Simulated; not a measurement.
# Tl2SbSiCe2, PBE with spin-orbit coupling: a self-consistent calculation at fixed positions

Program: an electronic-structure code (development build), plane waves with its own PAW datasets. The cell is a crystal's, with a point defect. It was generated, and needn't be a real material.

## Input

Lengths are in Å, energies in eV and positions fractional. Keys for the starting density, mixing and convergence are left out.

```yaml
crystal:
  lattice:
    - [2.386775, 4.153496, -0.038983]
    - [-2.379525, 4.14931, -0.008823]
    - [-0.053948, -0.04937, 8.765446]
  atoms:
    - { symbol: Tl, position: [0.324819, 0.320461, 0.222579] }
    - { symbol: Tl, position: [0.659356, 0.672923, 0.75054] }
    - { symbol: Sb, position: [0.31773, 0.349279, 0.746302] }
    - { symbol: Si, position: [0.663359, 0.699053, 0.244489] }
    - { symbol: Ce, position: [0.982381, 0.992304, 0.998467] }
    - { symbol: Ce, position: [0.997041, 0.011705, 0.509448] }
kpoints:
  mp_grid: { grid: [4, 4, 2], shift: [0.5, 0.0, 0.0] }
magnetization:
  noncollinear: true
  spin_orbit: true
scf:
  occupations: { method: fermi_dirac }
hamiltonian:
  pseudopotentials: { kind: paw_fr }
  xc: pbe
basis:
  ecutwfc: 420
```

## Result

- Free energy: -43246.4634 eV per cell, -7207.7439 eV per atom (its zero depends on the PAW datasets)
- Energy extrapolated to zero smearing: -43246.1762 eV per cell
- Valence electrons: 69
- k-points at the start of the run: 16
- Spin: spinor wavefunctions, with every site's spin moment under 0.01 μB

Electrons near each atom are the smooth valence density's integral over a sphere (radii in Å: Tl 1.40, Sb 1.40, Si 1.40, Ce 1.40). The spheres may overlap, only waves up to 11 Å⁻¹ are summed, and the values aren't ionic charges.

| Atom | Electrons |
|---|---|
| Tl 1 | 11.44 |
| Tl 2 | 11.55 |
| Sb 3 | 13.25 |
| Si 4 | 3.06 |
| Ce 5 | 9.25 |
| Ce 6 | 9.23 |

Long-wave Fourier components of the smooth valence density, as its integral over the cell times exp(-iG·r), in electrons:

| h k l | d, Å | Re | Im |
|---|---|---|---|
| 0 0 1 | 8.764 | 1.91 | 11.4 |
| 0 0 2 | 4.382 | -17.3 | -4.56 |
| 1 1 0 | 4.151 | -3.23 | 8.04 |
| 1 0 0 | 4.136 | -0.95 | -7.84 |
| 0 1 0 | 4.130 | -1.50 | -7.30 |
| 1 1 -1 | 3.768 | -4.52 | 4.94 |
| 1 0 -1 | 3.765 | 2.98 | 3.29 |
| 0 1 1 | 3.744 | -5.37 | -5.74 |
| 1 1 1 | 3.735 | 2.74 | -0.44 |
| 0 1 -1 | 3.729 | 4.38 | 5.19 |
| 1 0 1 | 3.717 | -4.20 | -4.13 |
| 1 0 -2 | 3.033 | 22.6 | 7.05 |
| 1 1 -2 | 3.031 | 19.5 | -6.83 |
| 0 1 2 | 3.014 | 18.1 | 6.69 |

A later search on this cell and these settings reached a state 15 meV per atom lower, so the state above isn't the ground state. An open f shell has many self-consistent states, and a run often ends in a higher one.
